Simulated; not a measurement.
# F6PtZn, revPBE: a self-consistent calculation at fixed positions

Program: an electronic-structure code (development build), plane waves with its own PAW datasets. The cell is a known structure type with other elements put in, then strained and with its atoms displaced. It was generated, and needn't be a real material.

## Input

Lengths are in Å, energies in eV and positions fractional. Keys for the starting density, mixing and convergence are left out.

```yaml
crystal:
  lattice:
    - [2.410483, 4.28193, -0.047635]
    - [-2.450338, 4.304941, -0.007733]
    - [-0.0235, -2.89176, 4.550796]
  atoms:
    - { symbol: F, position: [0.233451, 0.639551, 0.754827] }
    - { symbol: F, position: [0.881816, 0.295178, 0.802677] }
    - { symbol: F, position: [0.604679, 0.923705, 0.774637] }
    - { symbol: F, position: [0.745942, 0.407075, 0.250599] }
    - { symbol: F, position: [0.115484, 0.708729, 0.216506] }
    - { symbol: F, position: [0.380831, 0.101604, 0.240073] }
    - { symbol: Pt, position: [0.989141, 0.980282, 0.011172] }
    - { symbol: Zn, position: [0.488281, 0.535549, 0.509951] }
kpoints:
  mp_grid: { grid: [5, 5, 4], shift: [0.0, 0.0, 0.0] }
magnetization:
  spin_polarized: false
scf:
  occupations: { method: fermi_dirac }
  lower_state_search: "off"
hamiltonian:
  pseudopotentials: { kind: paw }
  xc: revpbe
basis:
  ecutwfc: 420
```

## Result

- Free energy: -20710.1327 eV per cell, -2588.7666 eV per atom (its zero depends on the PAW datasets)
- Energy extrapolated to zero smearing: -20710.1327 eV per cell
- Valence electrons: 72
- k-points at the start of the run: 51
- Spin: not polarised

Electrons near each atom are the smooth valence density's integral over a sphere (radii in Å: F 0.96, Pt 1.40, Zn 1.40). The spheres may overlap, only waves up to 11 Å⁻¹ are summed, and the values aren't ionic charges.

| Atom | Electrons |
|---|---|
| F 1 | 6.79 |
| F 2 | 6.71 |
| F 3 | 6.87 |
| F 4 | 6.73 |
| F 5 | 6.85 |
| F 6 | 6.74 |
| Pt 7 | 18.06 |
| Zn 8 | 11.85 |

Long-wave Fourier components of the smooth valence density, as the integral over the cell of the density times exp(-iG·r), in electrons:

| h k l | d, Å | Re | Im |
|---|---|---|---|
| 0 0 1 | 4.532 | 8.88 | -0.64 |
| 1 1 -1 | 4.109 | 4.10 | 3.02 |
| 0 1 0 | 4.063 | 1.75 | 4.18 |
| 1 0 0 | 4.000 | 3.74 | -0.12 |
| 1 0 -1 | 3.614 | 25.8 | 3.19 |
| 1 1 0 | 3.608 | 21.9 | 0.69 |
| 0 1 -1 | 3.589 | 24.0 | -0.90 |
| 1 1 -2 | 2.682 | 12.1 | 2.81 |
| 0 1 1 | 2.664 | 14.5 | -0.67 |
| 1 0 1 | 2.619 | 15.3 | 0.77 |
| 1 2 -1 | 2.477 | 4.65 | 1.42 |
| 2 1 -1 | 2.456 | 2.53 | 2.26 |
| 1 -1 0 | 2.430 | -1.69 | -0.21 |
| 1 0 -2 | 2.306 | 5.46 | 0.97 |

This state isn't known to be the ground state.
